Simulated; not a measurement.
# K2H2N8, r2SCAN: a self-consistent calculation at fixed positions

Program: an electronic-structure code (development build), plane waves with its own PAW datasets. The cell is a known structure type with other elements put in, at an estimated volume. It was generated, and needn't be a real material.

## Input

Lengths are in Å, energies in eV and positions fractional. Keys for the starting density, mixing and convergence are left out.

```yaml
crystal:
  lattice:
    - [0.0, 5.51641, 0.0]
    - [5.51641, 0.0, 0.0]
    - [2.758205, 2.758205, -6.129062]
  atoms:
    - { symbol: K, position: [0.125, 0.375, 0.25] }
    - { symbol: K, position: [0.875, 0.625, 0.75] }
    - { symbol: H, position: [0.375, 0.125, 0.75] }
    - { symbol: H, position: [0.625, 0.875, 0.25] }
    - { symbol: "N", position: [0.4188, 0.2673, 0.9078] }
    - { symbol: "N", position: [0.7673, 0.6734, 0.4078] }
    - { symbol: "N", position: [0.1734, 0.8249, 0.9078] }
    - { symbol: "N", position: [0.3249, 0.9188, 0.4078] }
    - { symbol: "N", position: [0.5812, 0.7327, 0.0922] }
    - { symbol: "N", position: [0.2327, 0.3266, 0.5922] }
    - { symbol: "N", position: [0.8266, 0.1751, 0.0922] }
    - { symbol: "N", position: [0.6751, 0.0812, 0.5922] }
kpoints:
  mp_grid: { grid: [4, 4, 3], shift: [0.0, 0.0, 0.5] }
magnetization:
  spin_polarized: false
scf:
  occupations: { method: fermi_dirac }
  lower_state_search: "off"
hamiltonian:
  pseudopotentials: { kind: paw }
  xc: r2scan
basis:
  ecutwfc: 500
```

## Result

- Free energy: -6152.0054 eV per cell, -512.6671 eV per atom (its zero depends on the PAW datasets)
- Energy extrapolated to zero smearing: -6151.6961 eV per cell
- Valence electrons: 60
- k-points at the start of the run: 26
- Spin: not polarised

Electrons near each atom are the smooth valence density's integral over a sphere (radii in Å: K 1.40, H 0.66, N 1.02). The spheres may overlap, only waves up to 11 Å⁻¹ are summed, and the values aren't ionic charges.

| Atom | Electrons |
|---|---|
| K 1 | 7.92 |
| K 2 | 7.92 |
| H 3 | 0.46 |
| H 4 | 0.46 |
| N 5 | 4.11 |
| N 6 | 4.11 |
| N 7 | 4.11 |
| N 8 | 4.11 |
| N 9 | 4.11 |
| N 10 | 4.11 |
| N 11 | 4.11 |
| N 12 | 4.11 |

Long-wave Fourier components of the smooth valence density, as its integral over the cell times exp(-iG·r), in electrons:

| h k l | d, Å | Re | Im |
|---|---|---|---|
| 0 1 0 | 5.030 | -2.38 | 0.00 |
| 0 1 1 | 5.030 | -2.37 | 0.00 |
| 1 0 0 | 5.030 | 2.37 | 0.00 |
| 1 0 1 | 5.030 | -2.37 | 0.00 |
| 1 1 0 | 3.291 | -13.9 | 0.00 |
| 1 1 2 | 3.291 | 13.9 | 0.00 |
| 1 -1 1 | 3.291 | 13.9 | 0.00 |
| 1 -1 -1 | 3.291 | -13.9 | 0.00 |
| 0 1 2 | 3.283 | 1.10 | 0.00 |
| 0 1 -1 | 3.283 | 1.10 | 0.00 |
| 1 0 2 | 3.283 | -1.10 | 0.00 |
| 1 0 -1 | 3.283 | 1.10 | 0.00 |
| 0 0 2 | 3.064 | -1.00 | 0.00 |
| 0 2 1 | 2.758 | -0.30 | 0.00 |

This state isn't known to be the ground state.
